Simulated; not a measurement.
# Ho2Ag3Ge3, PBE: a self-consistent calculation at fixed positions

Program: an electronic-structure code (development build), plane waves with its own PAW datasets. The cell is a crystal's, with a point defect. It was generated, and needn't be a real material.

## Input

Lengths are in Å, energies in eV and positions fractional. Keys for the starting density, mixing and convergence are left out.

```yaml
crystal:
  lattice:
    - [7.003199, 0.016615, -0.001052]
    - [-3.48721, 6.010964, 0.011352]
    - [-0.000622, 0.007385, 4.101505]
  atoms:
    - { symbol: Ho, position: [0.5779, 0.019464, 0.015069] }
    - { symbol: Ho, position: [0.426351, 0.413396, 0.986288] }
    - { symbol: Ag, position: [0.34138, 0.686644, 0.500933] }
    - { symbol: Ag, position: [0.676187, 0.334713, 0.51395] }
    - { symbol: Ag, position: [4.0e-05, 0.991542, 0.996895] }
    - { symbol: Ge, position: [0.23665, 0.98497, 0.484634] }
    - { symbol: Ge, position: [0.743015, 0.749851, 0.513923] }
    - { symbol: Ge, position: [0.001124, 0.237153, 0.488745] }
kpoints:
  mp_grid: { grid: [3, 3, 5], shift: [0.0, 0.5, 0.5] }
magnetization:
  spin_polarized: false
scf:
  occupations: { method: fermi_dirac }
  lower_state_search: "off"
hamiltonian:
  pseudopotentials: { kind: paw }
  xc: pbe
basis:
  ecutwfc: 420
```

## Result

- Free energy: -58291.5849 eV per cell, -7286.4481 eV per atom (its zero depends on the PAW datasets)
- Energy extrapolated to zero smearing: -58290.8881 eV per cell
- Valence electrons: 141
- k-points at the start of the run: 23
- Spin: not polarised

Electrons near each atom are the smooth valence density's integral over a sphere (radii in Å: Ho 1.40, Ag 1.40, Ge 1.40). The spheres may overlap, only waves up to 11 Å⁻¹ are summed, and the values aren't ionic charges.

| Atom | Electrons |
|---|---|
| Ho 1 | 19.05 |
| Ho 2 | 19.01 |
| Ag 3 | 18.25 |
| Ag 4 | 18.27 |
| Ag 5 | 18.32 |
| Ge 6 | 12.95 |
| Ge 7 | 12.92 |
| Ge 8 | 12.84 |

Long-wave Fourier components of the smooth valence density, as its integral over the cell times exp(-iG·r), in electrons:

| h k l | d, Å | Re | Im |
|---|---|---|---|
| 1 0 0 | 6.066 | -19.5 | 1.30 |
| 1 -1 0 | 6.041 | 12.8 | 4.44 |
| 0 1 0 | 6.019 | 17.7 | -8.60 |
| 0 0 1 | 4.101 | -16.4 | 0.67 |
| 2 -1 0 | 3.502 | 27.1 | 1.31 |
| 1 1 0 | 3.489 | 29.2 | -2.68 |
| 1 -2 0 | 3.475 | 3.72 | -5.98 |
| 1 0 1 | 3.400 | -11.0 | -1.40 |
| 1 -1 -1 | 3.397 | 17.4 | 0.02 |
| 1 0 -1 | 3.395 | -7.61 | 0.75 |
| 0 1 1 | 3.395 | 16.7 | -14.4 |
| 1 -1 1 | 3.390 | 19.9 | 6.00 |
| 0 1 -1 | 3.384 | 16.9 | -6.54 |
| 2 0 0 | 3.033 | 6.27 | -1.65 |

This state isn't known to be the ground state.
